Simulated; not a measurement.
# FeSnAg2S4, PBE: a self-consistent calculation at fixed positions

Program: an electronic-structure code (development build), plane waves with its own PAW datasets. The cell is a crystal's, with a point defect. It was generated, and needn't be a real material.

## Input

Lengths are in Å, energies in eV and positions fractional. Keys for the starting density, mixing and convergence are left out.

```yaml
crystal:
  lattice:
    - [0.002927, 5.667553, 0.00293]
    - [5.694841, 0.002927, -0.008968]
    - [2.857446, 2.832442, -5.425491]
  atoms:
    - { symbol: Fe, position: [0.005085, 0.000662, 0.00218] }
    - { symbol: Sn, position: [0.497061, 0.502152, 0.994853] }
    - { symbol: Ag, position: [0.23961, 0.746078, 0.505118] }
    - { symbol: S, position: [0.752778, 0.249566, 0.501092] }
    - { symbol: Ag, position: [0.37462, 0.372462, 0.745249] }
    - { symbol: S, position: [0.616331, 0.121143, 0.261108] }
    - { symbol: S, position: [0.885204, 0.889619, 0.732295] }
    - { symbol: S, position: [0.104746, 0.618617, 0.267193] }
kpoints:
  mp_grid: { grid: [4, 4, 4], shift: [0.5, 0.5, 0.0] }
magnetization:
  spin_polarized: false
scf:
  occupations: { method: fermi_dirac }
  lower_state_search: "off"
hamiltonian:
  pseudopotentials: { kind: paw }
  xc: pbe
basis:
  ecutwfc: 420
```

## Result

- Free energy: -29289.3869 eV per cell, -3661.1734 eV per atom (its zero depends on the PAW datasets)
- Energy extrapolated to zero smearing: -29289.2387 eV per cell
- Valence electrons: 92
- k-points at the start of the run: 32
- Spin: not polarised

Electrons near each atom are the smooth valence density's integral over a sphere (radii in Å: Fe 1.40, Sn 1.40, Ag 1.40, S 1.32). The spheres may overlap, only waves up to 11 Å⁻¹ are summed, and the values aren't ionic charges.

| Atom | Electrons |
|---|---|
| Fe 1 | 15.37 |
| Sn 2 | 12.37 |
| Ag 3 | 18.32 |
| S 4 | 5.27 |
| Ag 5 | 18.42 |
| S 6 | 5.33 |
| S 7 | 5.37 |
| S 8 | 5.38 |

Long-wave Fourier components of the smooth valence density, as its integral over the cell times exp(-iG·r), in electrons:

| h k l | d, Å | Re | Im |
|---|---|---|---|
| 0 0 1 | 5.422 | 2.77 | 12.7 |
| 0 1 1 | 5.048 | 11.6 | -20.3 |
| 0 1 0 | 5.035 | -5.43 | 3.03 |
| 1 0 0 | 5.025 | -3.86 | -20.8 |
| 1 0 1 | 5.021 | 10.9 | 2.37 |
| 1 1 1 | 4.019 | -6.77 | -1.30 |
| 1 -1 0 | 4.015 | 15.6 | -1.08 |
| 1 -1 -1 | 3.231 | 36.6 | -21.1 |
| 1 1 2 | 3.231 | 37.4 | -21.7 |
| 1 1 0 | 3.227 | 36.0 | 22.7 |
| 1 -1 1 | 3.222 | 36.0 | 22.0 |
| 0 1 2 | 3.056 | 10.4 | 16.8 |
| 1 0 -1 | 3.049 | -5.49 | 17.3 |
| 0 1 -1 | 3.048 | -3.34 | -2.77 |

This state isn't known to be the ground state.
